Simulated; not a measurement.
# Cr2N2, revPBE +U: a self-consistent calculation at fixed positions

Program: an electronic-structure code (development build), plane waves with its own PAW datasets. The cell is strained, with displaced atoms. It was generated, and needn't be a real material.

## Input

Lengths are in Å, energies in eV and positions fractional. Keys for the starting density, mixing and convergence are left out.

```yaml
crystal:
  lattice:
    - [-2.105259, 0.005784, 2.105644]
    - [2.118926, 0.025945, 2.119311]
    - [0.020161, 4.263257, 0.031729]
  atoms:
    - { symbol: Cr, position: [0.029747, 0.966818, 0.005918], spin: 3, spin_axis: [-0.31149, 0.89388, 0.32241] }
    - { symbol: Cr, position: [0.505896, 0.53986, 0.514094], spin: 3, spin_axis: [-0.32092, -0.89491, 0.31008] }
    - { symbol: "N", position: [0.04319, 0.049547, 0.47604] }
    - { symbol: "N", position: [0.490942, 0.500068, 0.975121] }
kpoints:
  mp_grid: { grid: [6, 6, 4], shift: [0.5, 0.5, 0.5] }
magnetization:
  noncollinear: true
  spin_orbit: false
scf:
  occupations: { method: fermi_dirac }
hamiltonian:
  pseudopotentials: { kind: paw }
  xc: revpbe
  hubbard:
    projectors: all-electron-ortho-atomic
    sites: [{ species: Cr, l: d, u_eff: 3.99 }]
basis:
  ecutwfc: 420
```

## Result

- Free energy: -7528.4305 eV per cell, -1882.1076 eV per atom (its zero depends on the PAW datasets)
- Energy extrapolated to zero smearing: -7528.4303 eV per cell
- Valence electrons: 38
- k-points at the start of the run: 144
- Spin: spinor wavefunctions
- Total spin moment of the cell: about (0.0, 0.0, 0.0) μB

Electrons near each atom are the smooth valence density's integral over a sphere (radii in Å: Cr 1.40, N 1.02). The spheres may overlap, only waves up to 11 Å⁻¹ are summed, and the values aren't ionic charges. The spin moments are the program's own, under a smooth weight round each atom that overlaps its neighbours', so an atom can show some of a neighbour's spin and they needn't add up to the total.

| Atom | Electrons | Spin moment (x, y, z), μB |
|---|---|---|
| Cr 1 | 13.80 | 0.01, 2.59, 0.02 |
| Cr 2 | 13.82 | -0.01, -2.58, -0.02 |
| N 3 | 5.00 | 0.00, -0.14, 0.00 |
| N 4 | 5.03 | 0.00, 0.11, 0.00 |

Eigenvalues of the Hubbard occupation matrices (spin and orbital together):

- Cr 1 3d: 0.08 0.09 0.10 0.26 0.27 0.39 0.41 0.98 0.98 0.99
- Cr 2 3d: 0.09 0.09 0.10 0.27 0.28 0.39 0.40 0.98 0.98 0.99

Long-wave Fourier components of the smooth valence density, as its integral over the cell times exp(-iG·r), in electrons:

| h k l | d, Å | Re | Im |
|---|---|---|---|
| 0 0 1 | 4.263 | 0.03 | 0.60 |
| 0 1 0 | 2.997 | -0.08 | 3.19 |
| 1 0 0 | 2.978 | -0.28 | -2.54 |
| 0 1 1 | 2.472 | 9.94 | -1.31 |
| 1 0 1 | 2.445 | 10.2 | -3.09 |
| 1 0 -1 | 2.437 | 10.5 | 0.69 |
| 0 1 -1 | 2.432 | 10.3 | 2.41 |
| 0 0 2 | 2.131 | 18.5 | -0.36 |
| 1 1 0 | 2.112 | 17.9 | -2.97 |
| 1 -1 0 | 2.112 | 17.9 | -0.99 |
| 1 1 1 | 1.904 | 0.57 | 3.41 |
| 1 -1 -1 | 1.900 | -0.10 | -4.04 |
| 1 -1 1 | 1.885 | -0.54 | -3.31 |
| 1 1 -1 | 1.881 | 0.59 | 2.63 |

This state isn't known to be the ground state.
